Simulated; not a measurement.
# I6PdRb2, a composed functional +U: a self-consistent calculation at fixed positions

Program: an electronic-structure code (development build), plane waves with its own PAW datasets. The cell matches entry 1526585 of the Crystallography Open Database, at 0.980 times its volume per atom.

## Input

Lengths are in Å, energies in eV and positions fractional. Keys for the starting density, mixing and convergence are left out.

```yaml
crystal:
  lattice:
    - [0.0, 5.555632, 5.555632]
    - [5.555632, 0.0, 5.555632]
    - [5.555632, 5.555632, 0.0]
  atoms:
    - { symbol: I, position: [0.762, 0.238, 0.238] }
    - { symbol: I, position: [0.238, 0.762, 0.238] }
    - { symbol: I, position: [0.238, 0.762, 0.762] }
    - { symbol: I, position: [0.762, 0.238, 0.762] }
    - { symbol: I, position: [0.238, 0.238, 0.762] }
    - { symbol: I, position: [0.762, 0.762, 0.238] }
    - { symbol: Pd, position: [0.0, 0.0, 0.0] }
    - { symbol: Rb, position: [0.25, 0.25, 0.25] }
    - { symbol: Rb, position: [0.75, 0.75, 0.75] }
kpoints:
  mp_grid: { grid: [3, 3, 3], shift: [0.0, 0.0, 0.0] }
magnetization:
  spin_polarized: false
scf:
  occupations: { method: fermi_dirac, width: 0.0655 }
  lower_state_search: "off"
hamiltonian:
  pseudopotentials: { kind: paw }
  xc: { exchange: { rpw86: 0.51, slater: 0.49 }, correlation: lyp }
  hubbard:
    projectors: all-electron-ortho-atomic
    sites: [{ species: Pd, l: d, u_eff: 2.88 }]
basis:
  ecutwfc: 420
```

## Result

- Free energy: -57918.5865 eV per cell, -6435.3985 eV per atom (its zero depends on the PAW datasets)
- Energy extrapolated to zero smearing: -57918.5652 eV per cell
- Valence electrons: 138
- k-points at the start of the run: 4
- Spin: not polarised

Electrons near each atom are the smooth valence density's integral over a sphere (radii in Å: I 1.40, Pd 1.40, Rb 1.40). The spheres may overlap, only waves up to 11 Å⁻¹ are summed, and the values aren't ionic charges.

| Atom | Electrons |
|---|---|
| I 1 | 15.07 |
| I 2 | 15.07 |
| I 3 | 15.07 |
| I 4 | 15.07 |
| I 5 | 15.07 |
| I 6 | 15.07 |
| Pd 7 | 17.46 |
| Rb 8 | 7.42 |
| Rb 9 | 7.42 |

Eigenvalues of the Hubbard occupation matrices (for one spin):

- Pd 7 4d: 0.79 0.79 0.99 0.99 0.99

Long-wave Fourier components of the smooth valence density, as its integral over the cell times exp(-iG·r), in electrons:

| h k l | d, Å | Re | Im |
|---|---|---|---|
| 0 0 1 | 6.415 | 22.9 | 0.00 |
| 0 1 0 | 6.415 | 22.9 | 0.00 |
| 1 0 0 | 6.415 | 22.9 | 0.00 |
| 1 1 1 | 6.415 | 22.9 | 0.00 |
| 0 1 1 | 5.556 | 30.8 | 0.00 |
| 1 0 1 | 5.556 | 30.8 | 0.00 |
| 1 1 0 | 5.556 | 30.8 | 0.00 |
| 0 1 -1 | 3.928 | 0.44 | 0.00 |
| 1 0 -1 | 3.928 | 0.44 | 0.00 |
| 1 1 2 | 3.928 | 0.44 | 0.00 |
| 1 -1 0 | 3.928 | 0.44 | 0.00 |
| 1 2 1 | 3.928 | 0.44 | 0.00 |
| 2 1 1 | 3.928 | 0.44 | 0.00 |
| 0 1 2 | 3.350 | 10.9 | 0.00 |

This state isn't known to be the ground state.
